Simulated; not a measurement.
# BaYb2NiO5, PBEsol: a self-consistent calculation at fixed positions

Program: an electronic-structure code (development build), plane waves with its own PAW datasets. The cell is a slab in vacuum. It was generated, and needn't be a real material.

## Input

Lengths are in Å, energies in eV and positions fractional. Keys for the starting density, mixing and convergence are left out.

```yaml
crystal:
  lattice:
    - [5.848462, 0.0, 0.0]
    - [3.070856, 5.732175, 0.0]
    - [0.0, 0.0, 20.35267674]
  atoms:
    - { symbol: Ba, position: [0.52254, 0.929539, 0.51219826] }
    - { symbol: Yb, position: [0.89032, 0.283, 0.54648495] }
    - { symbol: Yb, position: [0.17026, 0.556066, 0.47738829] }
    - { symbol: Ni, position: [0.971726, 0.020914, 0.41763548] }
    - { symbol: O, position: [0.112374, 0.248623, 0.45635581] }
    - { symbol: O, position: [0.65307, 0.253018, 0.44370182] }
    - { symbol: O, position: [0.003261, 0.546261, 0.58236452] }
    - { symbol: O, position: [0.472297, 0.53505, 0.56186324] }
    - { symbol: O, position: [0.097663, 0.873037, 0.50443939] }
kpoints:
  mp_grid: { grid: [4, 3, 1], shift: [0.5, 0.5, 0.0] }
magnetization:
  spin_polarized: false
scf:
  occupations: { method: fermi_dirac, width: 0.0181 }
  lower_state_search: "off"
hamiltonian:
  pseudopotentials: { kind: paw }
  xc: pbesol
efield:
  axis: 3
  dipole_correction: true
basis:
  ecutwfc: 420
```

## Result

- Free energy: -41824.2553 eV per cell, -4647.1395 eV per atom (its zero depends on the PAW datasets)
- Energy extrapolated to zero smearing: -41824.2448 eV per cell
- Valence electrons: 106
- k-points at the start of the run: 6
- Spin: not polarised

Electrons near each atom are the smooth valence density's integral over a sphere (radii in Å: Ba 1.40, Yb 1.40, Ni 1.38, O 0.95). The spheres may overlap, only waves up to 11 Å⁻¹ are summed, and the values aren't ionic charges.

| Atom | Electrons |
|---|---|
| Ba 1 | 7.37 |
| Yb 2 | 22.17 |
| Yb 3 | 22.31 |
| Ni 4 | 17.67 |
| O 5 | 5.60 |
| O 6 | 5.50 |
| O 7 | 5.46 |
| O 8 | 5.46 |
| O 9 | 5.63 |

Long-wave Fourier components of the smooth valence density, as its integral over the cell times exp(-iG·r), in electrons:

| h k l | d, Å | Re | Im |
|---|---|---|---|
| 0 0 1 | 20.353 | -99.5 | -2.88 |
| 0 0 2 | 10.176 | 81.5 | 4.75 |
| 0 0 3 | 6.784 | -56.6 | -5.02 |
| 0 1 0 | 5.732 | -8.96 | -16.9 |
| 0 1 1 | 5.518 | 9.97 | 4.65 |
| 0 1 -1 | 5.518 | 8.98 | 26.3 |
| 1 1 0 | 5.263 | 23.0 | 2.34 |
| 1 0 0 | 5.155 | 40.6 | -4.55 |
| 1 1 1 | 5.096 | -13.0 | -8.78 |
| 1 1 -1 | 5.096 | -28.3 | 3.70 |
| 0 0 4 | 5.088 | 30.2 | 3.70 |
| 1 0 1 | 4.997 | -41.1 | 0.97 |
| 1 0 -1 | 4.997 | -33.6 | 9.67 |
| 0 1 2 | 4.994 | -12.2 | 6.54 |

This state isn't known to be the ground state.
